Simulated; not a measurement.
# GdHg, a composed functional: a self-consistent calculation at fixed positions

Program: an electronic-structure code (development build), plane waves with its own PAW datasets. The cell is a known structure type with other elements put in, at an estimated volume. It was generated, and needn't be a real material.

## Input

Lengths are in Å, energies in eV and positions fractional. Keys for the starting density, mixing and convergence are left out.

```yaml
crystal:
  lattice:
    - [3.689458, 0.0, 0.0]
    - [0.0, 3.689458, 0.0]
    - [0.0, 0.0, 3.689458]
  atoms:
    - { symbol: Gd, position: [0.5, 0.5, 0.5] }
    - { symbol: Hg, position: [0.0, 0.0, 0.0] }
kpoints:
  mp_grid: { grid: [5, 5, 5], shift: [0.0, 0.0, 0.0] }
magnetization:
  spin_polarized: false
scf:
  occupations: { method: fermi_dirac }
  lower_state_search: standard
hamiltonian:
  pseudopotentials: { kind: paw }
  xc: { exchange: r2scan, correlation: pbe }
basis:
  ecutwfc: 500
```

## Result

- Free energy: -23164.3774 eV per cell, -11582.1887 eV per atom (its zero depends on the PAW datasets)
- Energy extrapolated to zero smearing: -23164.3289 eV per cell
- Valence electrons: 38
- k-points at the start of the run: 63 (the crystal's symmetry wasn't imposed)
- Spin: not polarised

Electrons near each atom are the smooth valence density's integral over a sphere (radii in Å: Gd 1.40, Hg 1.40). The spheres may overlap, only waves up to 11 Å⁻¹ are summed, and the values aren't ionic charges.

| Atom | Electrons |
|---|---|
| Gd 1 | 15.87 |
| Hg 2 | 18.73 |

Long-wave Fourier components of the smooth valence density, as its integral over the cell times exp(-iG·r), in electrons:

| h k l | d, Å | Re | Im |
|---|---|---|---|
| 0 0 1 | 3.689 | 2.28 | 0.00 |
| 0 1 0 | 3.689 | 2.28 | 0.00 |
| 1 0 0 | 3.689 | 2.28 | 0.00 |
| 0 1 1 | 2.609 | 20.2 | 0.00 |
| 0 1 -1 | 2.609 | 20.2 | 0.00 |
| 1 0 1 | 2.609 | 20.2 | 0.00 |
| 1 0 -1 | 2.609 | 20.2 | 0.00 |
| 1 1 0 | 2.609 | 20.2 | 0.00 |
| 1 -1 0 | 2.609 | 20.2 | 0.00 |
| 1 1 1 | 2.130 | 1.03 | 0.00 |
| 1 1 -1 | 2.130 | 1.03 | 0.00 |
| 1 -1 1 | 2.130 | 1.03 | 0.00 |
| 1 -1 -1 | 2.130 | 1.03 | 0.00 |
| 0 0 2 | 1.845 | 12.5 | 0.00 |

This state isn't known to be the ground state.
